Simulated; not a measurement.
# Pt6Cd2Ge2, a composed functional: a self-consistent calculation at fixed positions

Program: an electronic-structure code (development build), plane waves with its own PAW datasets. The cell is a known structure type with other elements put in, at an estimated volume. It was generated, and needn't be a real material.

## Input

Lengths are in Å, energies in eV and positions fractional. Keys for the starting density, mixing and convergence are left out.

```yaml
crystal:
  lattice:
    - [2.85694, 4.948365, 0.0]
    - [-2.85694, 4.948365, 0.0]
    - [0.0, -3.298906, 5.577757]
  atoms:
    - { symbol: Pt, position: [0.5621, 0.9638, 0.7149] }
    - { symbol: Pt, position: [0.189, 0.5621, 0.7149] }
    - { symbol: Pt, position: [0.9638, 0.189, 0.7149] }
    - { symbol: Pt, position: [0.4379, 0.0362, 0.2851] }
    - { symbol: Pt, position: [0.811, 0.4379, 0.2851] }
    - { symbol: Pt, position: [0.0362, 0.811, 0.2851] }
    - { symbol: Cd, position: [0.36694, 0.36694, 0.10082] }
    - { symbol: Cd, position: [0.63306, 0.63306, 0.89918] }
    - { symbol: Ge, position: [0.15927, 0.15927, 0.47781] }
    - { symbol: Ge, position: [0.84073, 0.84073, 0.52219] }
kpoints:
  mp_grid: { grid: [4, 4, 3], shift: [0.0, 0.0, 0.0] }
magnetization:
  spin_polarized: false
scf:
  occupations: { method: methfessel_paxton, width: 0.0441 }
  lower_state_search: "off"
hamiltonian:
  pseudopotentials: { kind: paw }
  xc: { exchange: b88, correlation: lda }
basis:
  ecutwfc: 420
```

## Result

- Free energy: -101250.7276 eV per cell, -10125.0728 eV per atom (its zero depends on the PAW datasets)
- Energy extrapolated to zero smearing: -101250.7275 eV per cell
- Valence electrons: 176
- k-points at the start of the run: 26
- Spin: not polarised

Electrons near each atom are the smooth valence density's integral over a sphere (radii in Å: Pt 1.40, Cd 1.40, Ge 1.40). The spheres may overlap, only waves up to 11 Å⁻¹ are summed, and the values aren't ionic charges.

| Atom | Electrons |
|---|---|
| Pt 1 | 17.65 |
| Pt 2 | 17.65 |
| Pt 3 | 17.65 |
| Pt 4 | 17.65 |
| Pt 5 | 17.65 |
| Pt 6 | 17.65 |
| Cd 7 | 19.32 |
| Cd 8 | 19.32 |
| Ge 9 | 16.02 |
| Ge 10 | 16.02 |

Long-wave Fourier components of the smooth valence density, as its integral over the cell times exp(-iG·r), in electrons:

| h k l | d, Å | Re | Im |
|---|---|---|---|
| 0 0 1 | 5.578 | -16.3 | 0.00 |
| 1 1 -1 | 4.745 | 2.57 | 0.00 |
| 0 1 0 | 4.745 | 2.56 | 0.00 |
| 1 0 0 | 4.745 | 2.57 | 0.00 |
| 0 1 -1 | 4.259 | -24.0 | 0.00 |
| 1 1 0 | 4.259 | -24.0 | 0.00 |
| 1 0 -1 | 4.259 | -24.0 | 0.00 |
| 1 1 -2 | 3.195 | -35.4 | 0.00 |
| 0 1 1 | 3.195 | -35.4 | 0.00 |
| 1 0 1 | 3.195 | -35.4 | 0.00 |
| 1 2 -1 | 2.857 | 16.5 | 0.00 |
| 1 -1 0 | 2.857 | 16.6 | 0.00 |
| 2 1 -1 | 2.857 | 16.5 | 0.00 |
| 0 0 2 | 2.789 | -29.5 | 0.00 |

This state isn't known to be the ground state.
